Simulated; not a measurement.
# Cu2As2Mg2Be, r2SCAN0: a self-consistent calculation at fixed positions

Program: an electronic-structure code (development build), plane waves with its own PAW datasets. The cell is a crystal's, with a point defect. It was generated, and needn't be a real material.

## Input

Lengths are in Å, energies in eV and positions fractional. Keys for the starting density, mixing and convergence are left out.

```yaml
crystal:
  lattice:
    - [3.939799, -0.043734, -0.049407]
    - [-0.043734, 4.152793, -0.067038]
    - [-0.077808, -0.105576, 6.518397]
  atoms:
    - { symbol: Cu, position: [0.001414, 0.994782, 0.996152] }
    - { symbol: Cu, position: [0.497929, 0.505491, 0.006408] }
    - { symbol: As, position: [0.518181, 0.009334, 0.668092] }
    - { symbol: As, position: [0.002626, 0.515744, 0.333364] }
    - { symbol: Mg, position: [0.499541, 0.987969, 0.244884] }
    - { symbol: Mg, position: [0.006923, 0.495202, 0.745045] }
    - { symbol: Be, position: [0.382286, 0.444931, 0.500699] }
kpoints:
  mp_grid: { grid: [3, 3, 2], shift: [0, 0, 0] }
magnetization:
  spin_polarized: false
scf:
  occupations: { method: fermi_dirac }
hamiltonian:
  pseudopotentials: { kind: paw }
  xc: r2scan0
basis:
  ecutwfc: 500
```

## Result

The hybrid ran on the mesh above. Its free energy and density were then corrected to a 5×4×3 mesh, by adding the change that an r2SCAN run showed between the two meshes.

- Free energy: -26929.5069 eV per cell, -3847.0724 eV per atom (its zero depends on the PAW datasets)
- Valence electrons: 90
- k-points at the start of the run: 10
- Spin: not polarised

Electrons near each atom are the smooth valence density's integral over a sphere (radii in Å: Cu 1.40, As 1.40, Mg 1.40, Be 1.31). The spheres may overlap, only waves up to 11 Å⁻¹ are summed, and the values aren't ionic charges.

| Atom | Electrons |
|---|---|
| Cu 1 | 18.44 |
| Cu 2 | 18.46 |
| As 3 | 14.14 |
| As 4 | 14.33 |
| Mg 5 | 9.17 |
| Mg 6 | 9.25 |
| Be 7 | 2.61 |

Long-wave Fourier components of the smooth valence density, as its integral over the cell times exp(-iG·r), in electrons:

| h k l | d, Å | Re | Im |
|---|---|---|---|
| 0 0 1 | 6.514 | 20.6 | -0.21 |
| 0 1 0 | 4.150 | -0.97 | 1.59 |
| 1 0 0 | 3.938 | -0.56 | -0.35 |
| 0 1 -1 | 3.553 | -1.01 | -3.95 |
| 0 1 1 | 3.450 | 3.62 | 6.23 |
| 1 0 -1 | 3.408 | 0.85 | 2.65 |
| 1 0 1 | 3.333 | -1.04 | -3.14 |
| 0 0 2 | 3.257 | 5.60 | -1.27 |
| 1 -1 0 | 2.889 | -4.36 | 1.11 |
| 1 1 0 | 2.826 | -4.29 | 2.88 |
| 1 -1 1 | 2.645 | 35.2 | -0.27 |
| 1 -1 -1 | 2.637 | 37.3 | 0.31 |
| 1 1 -1 | 2.631 | 37.4 | -1.50 |
| 0 1 -2 | 2.604 | 0.70 | 14.2 |

This state isn't known to be the ground state.
